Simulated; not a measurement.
# CdCrF6, a composed functional: a self-consistent calculation at fixed positions

Program: an electronic-structure code (development build), plane waves with its own PAW datasets. The cell matches entry 1525283 of the Crystallography Open Database, at 1.012 times its volume per atom.

## Input

Lengths are in Å, energies in eV and positions fractional. Keys for the starting density, mixing and convergence are left out.

```yaml
crystal:
  lattice:
    - [2.58055448, 1.48988363, 4.71093777]
    - [-2.58055448, 1.48988363, 4.71093777]
    - [0.0, -2.97976727, 4.71093777]
  atoms:
    - { symbol: Cd, position: [0.5, 0.5, 0.5] }
    - { symbol: Cr, position: [0.0, 0.0, 0.0] }
    - { symbol: F, position: [0.22, 0.63, 0.925] }
    - { symbol: F, position: [0.925, 0.22, 0.63] }
    - { symbol: F, position: [0.63, 0.925, 0.22] }
    - { symbol: F, position: [0.78, 0.37, 0.075] }
    - { symbol: F, position: [0.075, 0.78, 0.37] }
    - { symbol: F, position: [0.37, 0.075, 0.78] }
kpoints:
  mp_grid: { grid: [4, 4, 4], shift: [0.0, 0.0, 0.0] }
magnetization:
  spin_polarized: false
scf:
  occupations: { method: tetrahedron }
  lower_state_search: "off"
hamiltonian:
  pseudopotentials: { kind: paw }
  xc: { exchange: { rpbe: 0.84, slater: 0.16 }, correlation: lyp }
basis:
  ecutwfc: 420
```

## Result

- Free energy: -16442.2888 eV per cell, -2055.2861 eV per atom (its zero depends on the PAW datasets)
- Valence electrons: 76
- k-points at the start of the run: 14
- Spin: not polarised

Electrons near each atom are the smooth valence density's integral over a sphere (radii in Å: Cd 1.40, Cr 1.40, F 0.96). The spheres may overlap, only waves up to 11 Å⁻¹ are summed, and the values aren't ionic charges.

| Atom | Electrons |
|---|---|
| Cd 1 | 18.55 |
| Cr 2 | 14.82 |
| F 3 | 6.69 |
| F 4 | 6.69 |
| F 5 | 6.69 |
| F 6 | 6.69 |
| F 7 | 6.69 |
| F 8 | 6.69 |

Long-wave Fourier components of the smooth valence density, as its integral over the cell times exp(-iG·r), in electrons:

| h k l | d, Å | Re | Im |
|---|---|---|---|
| 1 1 1 | 4.711 | 0.79 | 0.00 |
| 0 1 0 | 4.262 | -0.16 | 0.00 |
| 0 0 1 | 4.262 | -0.16 | 0.00 |
| 1 0 0 | 4.262 | -0.16 | 0.00 |
| 0 1 1 | 3.777 | 28.5 | 0.00 |
| 1 1 0 | 3.777 | 28.5 | 0.00 |
| 1 0 1 | 3.777 | 28.5 | 0.00 |
| 1 2 1 | 2.772 | 20.0 | 0.00 |
| 1 1 2 | 2.772 | 20.0 | 0.00 |
| 2 1 1 | 2.772 | 20.0 | 0.00 |
| 0 1 -1 | 2.581 | 6.38 | 0.00 |
| 1 0 -1 | 2.581 | 6.38 | 0.00 |
| 1 -1 0 | 2.581 | 6.38 | 0.00 |
| 1 2 2 | 2.389 | -6.53 | 0.00 |

This state isn't known to be the ground state.
